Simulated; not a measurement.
# Ce4Sb4Pd4, PBE: a self-consistent calculation at fixed positions

Program: an electronic-structure code (development build), plane waves with its own PAW datasets. The cell is a known structure type with other elements put in, then strained and with its atoms displaced. It was generated, and needn't be a real material.

## Input

Lengths are in Å, energies in eV and positions fractional. Keys for the starting density, mixing and convergence are left out.

```yaml
crystal:
  lattice:
    - [4.577492, -0.009174, 0.038411]
    - [-2.296686, 3.782791, -0.102956]
    - [0.138483, -0.348653, 16.017535]
  atoms:
    - { symbol: Ce, position: [0.99888, 0.010789, 0.998312] }
    - { symbol: Ce, position: [0.018226, 0.010603, 0.50267] }
    - { symbol: Sb, position: [0.366437, 0.687958, 0.114963] }
    - { symbol: Sb, position: [0.667838, 0.33661, 0.616638] }
    - { symbol: Sb, position: [0.344042, 0.673859, 0.390008] }
    - { symbol: Sb, position: [0.663354, 0.35539, 0.889054] }
    - { symbol: Pd, position: [0.680081, 0.338585, 0.159195] }
    - { symbol: Pd, position: [0.342534, 0.660826, 0.66003] }
    - { symbol: Pd, position: [0.661822, 0.34005, 0.332908] }
    - { symbol: Pd, position: [0.374559, 0.689526, 0.840981] }
    - { symbol: Ce, position: [0.990789, 0.006264, 0.253508] }
    - { symbol: Ce, position: [0.035924, 0.028894, 0.748118] }
kpoints:
  mp_grid: { grid: [5, 5, 2], shift: [0.0, 0.0, 0.5] }
magnetization:
  spin_polarized: false
scf:
  occupations: { method: fermi_dirac }
  lower_state_search: "off"
hamiltonian:
  pseudopotentials: { kind: paw }
  xc: pbe
basis:
  ecutwfc: 420
```

## Result

- Free energy: -80142.6594 eV per cell, -6678.5549 eV per atom (its zero depends on the PAW datasets)
- Energy extrapolated to zero smearing: -80142.2429 eV per cell
- Valence electrons: 180
- k-points at the start of the run: 25
- Spin: not polarised

Electrons near each atom are the smooth valence density's integral over a sphere (radii in Å: Ce 1.40, Sb 1.40, Pd 1.40). The spheres may overlap, only waves up to 11 Å⁻¹ are summed, and the values aren't ionic charges.

| Atom | Electrons |
|---|---|
| Ce 1 | 9.35 |
| Ce 2 | 9.34 |
| Sb 3 | 13.34 |
| Sb 4 | 13.36 |
| Sb 5 | 13.31 |
| Sb 6 | 13.36 |
| Pd 7 | 17.47 |
| Pd 8 | 17.48 |
| Pd 9 | 17.46 |
| Pd 10 | 17.46 |
| Ce 11 | 9.42 |
| Ce 12 | 9.41 |

Long-wave Fourier components of the smooth valence density, as its integral over the cell times exp(-iG·r), in electrons:

| h k l | d, Å | Re | Im |
|---|---|---|---|
| 0 0 1 | 16.004 | 0.50 | 0.08 |
| 0 0 2 | 8.002 | -21.6 | -0.87 |
| 0 0 3 | 5.335 | 1.21 | 2.48 |
| 0 0 4 | 4.001 | -48.5 | 0.98 |
| 1 -1 0 | 3.920 | -17.5 | 1.44 |
| 1 0 0 | 3.908 | -28.6 | 2.75 |
| 1 -1 1 | 3.841 | -15.4 | 2.80 |
| 1 0 -1 | 3.804 | -19.3 | 5.42 |
| 1 0 1 | 3.789 | 15.2 | 1.67 |
| 0 1 0 | 3.776 | -22.5 | 0.66 |
| 1 -1 -1 | 3.775 | 15.9 | -2.55 |
| 0 1 -1 | 3.711 | 15.7 | 0.57 |
| 0 1 1 | 3.639 | -14.7 | 0.62 |
| 1 -1 2 | 3.573 | 8.50 | 3.30 |

This state isn't known to be the ground state.
